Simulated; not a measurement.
# O6Ti2Ni2, r2SCAN: a self-consistent calculation at fixed positions

Program: an electronic-structure code (development build), plane waves with its own PAW datasets. The cell is strained, with displaced atoms. It was generated, and needn't be a real material. It carries a charge of +2 e.

## Input

Lengths are in Å, energies in eV and positions fractional. Keys for the starting density, mixing and convergence are left out.

```yaml
crystal:
  lattice:
    - [2.309686, -4.640454, -0.037849]
    - [0.06726, 2.952052, -4.231736]
    - [3.199068, 4.699984, -0.009514]
  atoms:
    - { symbol: O, position: [0.539648, 0.780995, 0.68076] }
    - { symbol: O, position: [0.235657, 0.06417, 0.693115] }
    - { symbol: O, position: [0.905655, 0.466673, 0.653955] }
    - { symbol: O, position: [0.482398, 0.215104, 0.343462] }
    - { symbol: O, position: [0.782989, 0.932353, 0.312281] }
    - { symbol: O, position: [0.077964, 0.526222, 0.339649] }
    - { symbol: Ti, position: [0.136428, 0.844569, 0.422422] }
    - { symbol: Ti, position: [0.845619, 0.141283, 0.578605] }
    - { symbol: Ni, position: [0.33992, 0.628521, 0.055549] }
    - { symbol: Ni, position: [0.650074, 0.341583, 0.943405] }
kpoints:
  mp_grid: { grid: [4, 4, 4], shift: [0.0, 0.0, 0.0] }
magnetization:
  spin_polarized: false
scf:
  occupations: { method: gaussian, width: 0.0723 }
  lower_state_search: "off"
hamiltonian:
  pseudopotentials: { kind: paw }
  xc: r2scan
total_charge: 2
basis:
  ecutwfc: 500
```

## Result

- Free energy: -20129.9449 eV per cell, -2012.9945 eV per atom (its zero depends on the PAW datasets)
- Energy extrapolated to zero smearing: -20129.9325 eV per cell
- Valence electrons: 94
- k-points at the start of the run: 36
- Spin: not polarised

Electrons near each atom are the smooth valence density's integral over a sphere (radii in Å: O 0.95, Ti 1.40, Ni 1.38). The spheres may overlap, only waves up to 11 Å⁻¹ are summed, and the values aren't ionic charges.

| Atom | Electrons |
|---|---|
| O 1 | 5.67 |
| O 2 | 5.55 |
| O 3 | 5.68 |
| O 4 | 5.69 |
| O 5 | 5.60 |
| O 6 | 5.67 |
| Ti 7 | 12.41 |
| Ti 8 | 12.62 |
| Ni 9 | 16.71 |
| Ni 10 | 16.76 |

Long-wave Fourier components of the smooth valence density, as the integral over the cell of the density times exp(-iG·r), in electrons:

| h k l | d, Å | Re | Im |
|---|---|---|---|
| 0 0 1 | 4.708 | -2.23 | 0.49 |
| 1 -1 -1 | 4.319 | -4.97 | 1.91 |
| 0 1 0 | 4.242 | -6.87 | -1.37 |
| 1 0 0 | 4.241 | -6.16 | 1.16 |
| 1 0 -1 | 3.837 | -13.7 | 0.09 |
| 0 1 1 | 3.799 | -13.7 | -0.07 |
| 1 -1 0 | 3.710 | -17.5 | -0.09 |
| 1 -1 -2 | 2.831 | -34.7 | 0.67 |
| 0 1 -1 | 2.752 | -30.2 | -2.15 |
| 1 0 1 | 2.737 | -30.5 | -2.86 |
| 2 -1 -1 | 2.590 | 25.9 | 0.67 |
| 1 1 0 | 2.585 | 26.0 | 4.23 |
| 1 -2 -1 | 2.579 | 25.0 | -3.80 |
| 1 0 -2 | 2.422 | -0.43 | -0.16 |

This state isn't known to be the ground state. Spin polarisation was switched off, and a magnetic state may lie much lower.
